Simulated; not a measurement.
# Cu4Sc4O8, PBE +U: a self-consistent calculation at fixed positions

Program: an electronic-structure code (development build), plane waves with its own PAW datasets. The cell matches entry 4000167 of the Crystallography Open Database, at 1.038 times its volume per atom.

## Input

Lengths are in Å, energies in eV and positions fractional. Keys for the starting density, mixing and convergence are left out.

```yaml
crystal:
  lattice:
    - [3.28314568, 0.0, 0.0]
    - [-3.28314568, 5.68658006, 0.0]
    - [0.0, 0.0, 11.57536188]
  atoms:
    - { symbol: Cu, position: [0.3333, 0.33335, 0.25] }
    - { symbol: Cu, position: [0.3333, 0.83335, 0.25] }
    - { symbol: Cu, position: [0.6666, 0.16665, 0.75] }
    - { symbol: Cu, position: [0.6666, 0.66665, 0.75] }
    - { symbol: Sc, position: [0.0, 0.0, 0.0] }
    - { symbol: Sc, position: [0.0, 0.5, 0.0] }
    - { symbol: Sc, position: [0.0, 0.0, 0.5] }
    - { symbol: Sc, position: [0.0, 0.5, 0.5] }
    - { symbol: O, position: [0.3333, 0.33335, 0.08994] }
    - { symbol: O, position: [0.3333, 0.83335, 0.08994] }
    - { symbol: O, position: [0.6666, 0.16665, 0.58994] }
    - { symbol: O, position: [0.6666, 0.66665, 0.58994] }
    - { symbol: O, position: [0.3333, 0.33335, 0.41006] }
    - { symbol: O, position: [0.3333, 0.83335, 0.41006] }
    - { symbol: O, position: [0.6667, 0.1667, 0.91006] }
    - { symbol: O, position: [0.6667, 0.6667, 0.91006] }
kpoints:
  mp_grid: { grid: [6, 3, 2], shift: [0.0, 0.0, 0.0] }
magnetization:
  spin_polarized: true
scf:
  occupations: { method: fermi_dirac }
hamiltonian:
  pseudopotentials: { kind: paw }
  xc: pbe
  hubbard:
    projectors: all-electron-ortho-atomic
    sites: [{ species: Cu, l: d, u_eff: 6.25 }]
basis:
  ecutwfc: 420
```

## Result

- Free energy: -39598.2730 eV per cell, -2474.8921 eV per atom (its zero depends on the PAW datasets)
- Energy extrapolated to zero smearing: -39598.2730 eV per cell
- Valence electrons: 168
- k-points at the start of the run: 20
- Spin: collinear, with every site's spin moment under 0.01 μB

Electrons near each atom are the smooth valence density's integral over a sphere (radii in Å: Cu 1.40, Sc 1.40, O 0.95). The spheres may overlap, only waves up to 11 Å⁻¹ are summed, and the values aren't ionic charges.

| Atom | Electrons |
|---|---|
| Cu 1 | 18.91 |
| Cu 2 | 18.91 |
| Cu 3 | 18.91 |
| Cu 4 | 18.91 |
| Sc 5 | 9.79 |
| Sc 6 | 9.79 |
| Sc 7 | 9.79 |
| Sc 8 | 9.79 |
| O 9 | 5.73 |
| O 10 | 5.73 |
| O 11 | 5.73 |
| O 12 | 5.73 |
| O 13 | 5.73 |
| O 14 | 5.73 |
| O 15 | 5.73 |
| O 16 | 5.73 |

Long-wave Fourier components of the smooth valence density, as its integral over the cell times exp(-iG·r), in electrons:

| h k l | d, Å | Re | Im |
|---|---|---|---|
| 0 0 2 | 5.788 | -14.5 | 0.00 |
| 0 0 4 | 2.894 | 59.7 | 0.00 |
| 0 2 0 | 2.843 | -22.0 | 0.00 |
| 1 0 0 | 2.843 | -22.0 | -0.01 |
| 1 -2 0 | 2.843 | -22.0 | -0.01 |
| 0 2 1 | 2.761 | 64.3 | 0.00 |
| 0 2 -1 | 2.761 | -64.3 | 0.00 |
| 1 0 1 | 2.761 | -64.3 | -0.02 |
| 1 0 -1 | 2.761 | 64.3 | 0.02 |
| 1 -2 1 | 2.761 | 64.3 | 0.02 |
| 1 -2 -1 | 2.761 | -64.3 | -0.02 |
| 0 2 2 | 2.552 | 41.7 | 0.00 |
| 0 2 -2 | 2.552 | 41.7 | 0.01 |
| 1 0 2 | 2.552 | 41.8 | 0.01 |

This state isn't known to be the ground state.
